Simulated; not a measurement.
# K2OsO2Cl4, PBE: a self-consistent calculation at fixed positions

Program: an electronic-structure code (development build), plane waves with its own PAW datasets. The cell matches entry 2310430 of the Crystallography Open Database, at 1.029 times its volume per atom.

## Input

Lengths are in Å, energies in eV and positions fractional. Keys for the starting density, mixing and convergence are left out.

```yaml
crystal:
  lattice:
    - [-3.528833, 3.528833, 4.41773]
    - [3.528833, -3.528833, 4.41773]
    - [3.528833, 3.528833, -4.41773]
  atoms:
    - { symbol: K, position: [0.75, 0.25, 0.5] }
    - { symbol: K, position: [0.25, 0.75, 0.5] }
    - { symbol: Os, position: [0.0, 0.0, 0.0] }
    - { symbol: O, position: [0.1999, 0.1999, 0.0] }
    - { symbol: O, position: [0.8001, 0.8001, 0.0] }
    - { symbol: Cl, position: [0.2406, 0.2406, 0.4812] }
    - { symbol: Cl, position: [0.2406, 0.7594, 0.0] }
    - { symbol: Cl, position: [0.7594, 0.7594, 0.5188] }
    - { symbol: Cl, position: [0.7594, 0.2406, 0.0] }
kpoints:
  mp_grid: { grid: [3, 3, 4], shift: [0.5, 0.5, 0.0] }
magnetization:
  spin_polarized: false
scf:
  occupations: { method: fermi_dirac }
  lower_state_search: "off"
hamiltonian:
  pseudopotentials: { kind: paw }
  xc: pbe
basis:
  ecutwfc: 420
```

## Result

- Free energy: -19919.7524 eV per cell, -2213.3058 eV per atom (its zero depends on the PAW datasets)
- Energy extrapolated to zero smearing: -19919.7521 eV per cell
- Valence electrons: 74
- k-points at the start of the run: 14
- Spin: not polarised

Electrons near each atom are the smooth valence density's integral over a sphere (radii in Å: K 1.40, Os 1.40, O 0.95, Cl 1.28). The spheres may overlap, only waves up to 11 Å⁻¹ are summed, and the values aren't ionic charges.

| Atom | Electrons |
|---|---|
| K 1 | 7.79 |
| K 2 | 7.79 |
| Os 3 | 15.68 |
| O 4 | 5.63 |
| O 5 | 5.63 |
| Cl 6 | 6.24 |
| Cl 7 | 6.24 |
| Cl 8 | 6.24 |
| Cl 9 | 6.24 |

Long-wave Fourier components of the smooth valence density, as its integral over the cell times exp(-iG·r), in electrons:

| h k l | d, Å | Re | Im |
|---|---|---|---|
| 0 1 0 | 5.514 | 17.8 | 0.00 |
| 0 1 -1 | 5.514 | 17.8 | 0.00 |
| 1 0 0 | 5.514 | 17.8 | 0.00 |
| 1 0 -1 | 5.514 | 17.8 | 0.00 |
| 0 0 1 | 4.990 | 9.56 | 0.00 |
| 1 -1 0 | 4.990 | 9.56 | 0.00 |
| 1 1 -1 | 4.418 | 10.8 | 0.00 |
| 1 -1 1 | 3.529 | 14.3 | 0.00 |
| 1 -1 -1 | 3.529 | 14.3 | 0.00 |
| 0 2 -1 | 3.308 | 13.0 | 0.00 |
| 1 1 0 | 3.308 | 13.0 | 0.00 |
| 1 1 -2 | 3.308 | 13.0 | 0.00 |
| 2 0 -1 | 3.308 | 13.0 | 0.00 |
| 0 1 1 | 2.972 | 10.6 | 0.00 |

This state isn't known to be the ground state.
